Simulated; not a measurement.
# In2Yb2, LDA: a self-consistent calculation at fixed positions

Program: an electronic-structure code (development build), plane waves with its own PAW datasets. The cell is a known structure type with other elements put in, at an estimated volume. It was generated, and needn't be a real material.

## Input

Lengths are in Å, energies in eV and positions fractional. Keys for the starting density, mixing and convergence are left out.

```yaml
crystal:
  lattice:
    - [4.52518747, 0.0, 0.0]
    - [2.26259323, -5.61248631, 0.0]
    - [0.0, 0.0, -4.11049595]
  atoms:
    - { symbol: In, position: [0.0745, 0.851, 0.75] }
    - { symbol: In, position: [0.9255, 0.149, 0.25] }
    - { symbol: Yb, position: [0.359, 0.282, 0.75] }
    - { symbol: Yb, position: [0.641, 0.718, 0.25] }
kpoints:
  mp_grid: { grid: [4, 3, 5], shift: [0.0, 0.0, 0.0] }
magnetization:
  spin_polarized: false
scf:
  occupations: { method: methfessel_paxton, width: 0.0714 }
hamiltonian:
  pseudopotentials: { kind: paw }
  xc: lda
basis:
  ecutwfc: 420
```

## Result

- Free energy: -38037.0559 eV per cell, -9509.2640 eV per atom (its zero depends on the PAW datasets)
- Energy extrapolated to zero smearing: -38037.0550 eV per cell
- Valence electrons: 74
- k-points at the start of the run: 21
- Spin: not polarised

Electrons near each atom are the smooth valence density's integral over a sphere (radii in Å: In 1.40, Yb 1.40). The spheres may overlap, only waves up to 11 Å⁻¹ are summed, and the values aren't ionic charges.

| Atom | Electrons |
|---|---|
| In 1 | 11.79 |
| In 2 | 11.79 |
| Yb 3 | 22.04 |
| Yb 4 | 22.04 |

Long-wave Fourier components of the smooth valence density, as the integral over the cell of the density times exp(-iG·r), in electrons:

| h k l | d, Å | Re | Im |
|---|---|---|---|
| 0 1 0 | 5.612 | 4.58 | 0.00 |
| 1 0 0 | 4.197 | -7.22 | 0.00 |
| 1 1 0 | 4.197 | -7.22 | 0.00 |
| 0 1 1 | 3.316 | 20.7 | 0.00 |
| 0 1 -1 | 3.316 | -20.7 | 0.00 |
| 1 0 1 | 2.937 | 31.9 | 0.00 |
| 1 0 -1 | 2.937 | -31.9 | 0.00 |
| 1 1 1 | 2.937 | -31.9 | 0.00 |
| 1 1 -1 | 2.937 | 31.9 | 0.00 |
| 1 2 0 | 2.884 | 30.8 | 0.00 |
| 1 -1 0 | 2.884 | 30.8 | 0.00 |
| 0 2 0 | 2.806 | -33.4 | 0.00 |
| 1 2 1 | 2.361 | -24.4 | 0.00 |
| 1 2 -1 | 2.361 | 24.4 | 0.00 |

This state isn't known to be the ground state.
